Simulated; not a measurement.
# Fe2NdGa2Mg2Li2Sn2Ag2, a composed functional: a self-consistent calculation at fixed positions

Program: an electronic-structure code (development build), plane waves with its own PAW datasets. The cell is a stack of two films. It was generated, and needn't be a real material.

## Input

Lengths are in Å, energies in eV and positions fractional. Keys for the starting density, mixing and convergence are left out.

```yaml
crystal:
  lattice:
    - [4.239005, -0.006049, 0.002792]
    - [2.112664, 4.787934, -0.003111]
    - [0.007558, -0.01079, 11.46877]
  atoms:
    - { symbol: Fe, position: [0.400435, 0.551118, 0.106423] }
    - { symbol: Fe, position: [0.878764, 0.726471, 0.281923] }
    - { symbol: Nd, position: [0.249796, 0.048699, 0.171986] }
    - { symbol: Ga, position: [0.525026, 0.463105, 0.30229] }
    - { symbol: Ga, position: [0.83442, 0.829176, 0.062093] }
    - { symbol: Mg, position: [0.535689, 0.577347, 0.563603] }
    - { symbol: Mg, position: [0.906096, 0.864077, 0.81842] }
    - { symbol: Li, position: [0.89144, 0.870099, 0.636575] }
    - { symbol: Li, position: [0.190392, 0.246309, 0.928672] }
    - { symbol: Sn, position: [0.809188, 0.936587, 0.440239] }
    - { symbol: Sn, position: [0.221362, 0.203551, 0.690747] }
    - { symbol: Ag, position: [0.275729, 0.229903, 0.498481] }
    - { symbol: Ag, position: [0.553493, 0.549477, 0.783246] }
kpoints:
  mp_grid: { grid: [5, 4, 2], shift: [0.0, 0.5, 0.5] }
magnetization:
  spin_polarized: false
scf:
  occupations: { method: fermi_dirac }
  lower_state_search: "off"
hamiltonian:
  pseudopotentials: { kind: paw }
  xc: { exchange: { rpw86: 0.63, rpbe: 0.37 }, correlation: pbesol }
basis:
  ecutwfc: 420
```

## Result

- Free energy: -55677.7115 eV per cell, -4282.9009 eV per atom (its zero depends on the PAW datasets)
- Energy extrapolated to zero smearing: -55677.3969 eV per cell
- Valence electrons: 164
- k-points at the start of the run: 20
- Spin: not polarised

Electrons near each atom are the smooth valence density's integral over a sphere (radii in Å: Fe 1.40, Nd 1.40, Ga 1.40, Mg 1.40, Li 1.40, Sn 1.40, Ag 1.40). The spheres may overlap, only waves up to 11 Å⁻¹ are summed, and the values aren't ionic charges.

| Atom | Electrons |
|---|---|
| Fe 1 | 15.71 |
| Fe 2 | 16.21 |
| Nd 3 | 11.80 |
| Ga 4 | 12.22 |
| Ga 5 | 12.32 |
| Mg 6 | 9.12 |
| Mg 7 | 9.08 |
| Li 8 | 3.37 |
| Li 9 | 2.62 |
| Sn 10 | 13.01 |
| Sn 11 | 12.67 |
| Ag 12 | 18.69 |
| Ag 13 | 18.21 |

Long-wave Fourier components of the smooth valence density, as its integral over the cell times exp(-iG·r), in electrons:

| h k l | d, Å | Re | Im |
|---|---|---|---|
| 0 0 1 | 11.469 | -13.1 | -12.0 |
| 0 0 2 | 5.734 | -14.2 | -11.7 |
| 0 1 0 | 4.791 | -11.3 | 15.0 |
| 0 1 -1 | 4.424 | -18.0 | 23.2 |
| 0 1 1 | 4.418 | 8.86 | 19.1 |
| 1 0 0 | 3.881 | -15.7 | -1.36 |
| 1 1 0 | 3.873 | -2.36 | 14.4 |
| 0 0 3 | 3.823 | -20.7 | -21.0 |
| 0 1 -2 | 3.680 | 20.6 | -13.8 |
| 1 0 1 | 3.678 | 6.91 | 0.25 |
| 1 0 -1 | 3.674 | -1.36 | 7.48 |
| 0 1 2 | 3.673 | 11.8 | -11.7 |
| 1 1 1 | 3.670 | 32.5 | 4.54 |
| 1 1 -1 | 3.668 | -1.42 | -1.30 |

This state isn't known to be the ground state.
